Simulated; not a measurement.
# S4N4C4Ca2, r2SCAN: a self-consistent calculation at fixed positions

Program: an electronic-structure code (development build), plane waves with its own PAW datasets. The cell is strained, with displaced atoms. It was generated, and needn't be a real material.

## Input

Lengths are in Å, energies in eV and positions fractional. Keys for the starting density, mixing and convergence are left out.

```yaml
crystal:
  lattice:
    - [4.919427, 3.325386, 0.007282]
    - [4.847329, -3.217452, 0.002193]
    - [0.106649, -0.004971, -7.925088]
  atoms:
    - { symbol: S, position: [0.74126, 0.853727, 0.325375] }
    - { symbol: S, position: [0.149634, 0.26155, 0.177622] }
    - { symbol: S, position: [0.262623, 0.146491, 0.666762] }
    - { symbol: S, position: [0.852219, 0.742367, 0.823265] }
    - { symbol: "N", position: [0.766534, 0.351452, 0.551807] }
    - { symbol: "N", position: [0.664351, 0.2336, 0.948067] }
    - { symbol: "N", position: [0.232705, 0.659317, 0.447772] }
    - { symbol: "N", position: [0.342818, 0.765422, 0.051646] }
    - { symbol: C, position: [0.9688, 0.258879, 0.608096] }
    - { symbol: C, position: [0.745072, 0.022801, 0.894803] }
    - { symbol: C, position: [0.020233, 0.75367, 0.39592] }
    - { symbol: C, position: [0.250233, 0.981768, 0.103536] }
    - { symbol: Ca, position: [0.592459, 0.414665, 0.254487] }
    - { symbol: Ca, position: [0.411313, 0.599472, 0.749223] }
kpoints:
  mp_grid: { grid: [4, 4, 3], shift: [0.5, 0.0, 0.0] }
magnetization:
  spin_polarized: false
scf:
  occupations: { method: fermi_dirac }
  lower_state_search: "off"
hamiltonian:
  pseudopotentials: { kind: paw }
  xc: r2scan
basis:
  ecutwfc: 500
```

## Result

- Free energy: -9819.1515 eV per cell, -701.3680 eV per atom (its zero depends on the PAW datasets)
- Energy extrapolated to zero smearing: -9819.1515 eV per cell
- Valence electrons: 80
- k-points at the start of the run: 24
- Spin: not polarised

Electrons near each atom are the smooth valence density's integral over a sphere (radii in Å: S 1.32, N 1.02, C 1.06, Ca 1.40). The spheres may overlap, only waves up to 11 Å⁻¹ are summed, and the values aren't ionic charges.

| Atom | Electrons |
|---|---|
| S 1 | 5.66 |
| S 2 | 5.68 |
| S 3 | 5.58 |
| S 4 | 5.70 |
| N 5 | 5.29 |
| N 6 | 5.26 |
| N 7 | 5.20 |
| N 8 | 5.21 |
| C 9 | 4.65 |
| C 10 | 4.71 |
| C 11 | 4.58 |
| C 12 | 4.61 |
| Ca 13 | 8.29 |
| Ca 14 | 8.29 |

Long-wave Fourier components of the smooth valence density, as the integral over the cell of the density times exp(-iG·r), in electrons:

| h k l | d, Å | Re | Im |
|---|---|---|---|
| 0 0 1 | 7.925 | -0.59 | -0.03 |
| 1 0 0 | 5.491 | -5.85 | 0.43 |
| 0 1 0 | 5.380 | -5.87 | 0.69 |
| 1 1 0 | 4.882 | 15.5 | -0.97 |
| 1 0 1 | 4.526 | -7.33 | -0.10 |
| 1 0 -1 | 4.501 | -6.97 | 0.16 |
| 0 1 1 | 4.468 | 7.18 | 0.18 |
| 0 1 -1 | 4.434 | 8.08 | -0.21 |
| 1 1 1 | 4.180 | 0.37 | 0.20 |
| 1 1 -1 | 4.134 | -0.15 | 0.08 |
| 0 0 2 | 3.963 | -6.17 | 0.18 |
| 1 -1 0 | 3.271 | -0.26 | -0.03 |
| 1 0 2 | 3.222 | -5.38 | -0.39 |
| 1 0 -2 | 3.204 | 18.3 | -0.15 |

This state isn't known to be the ground state.
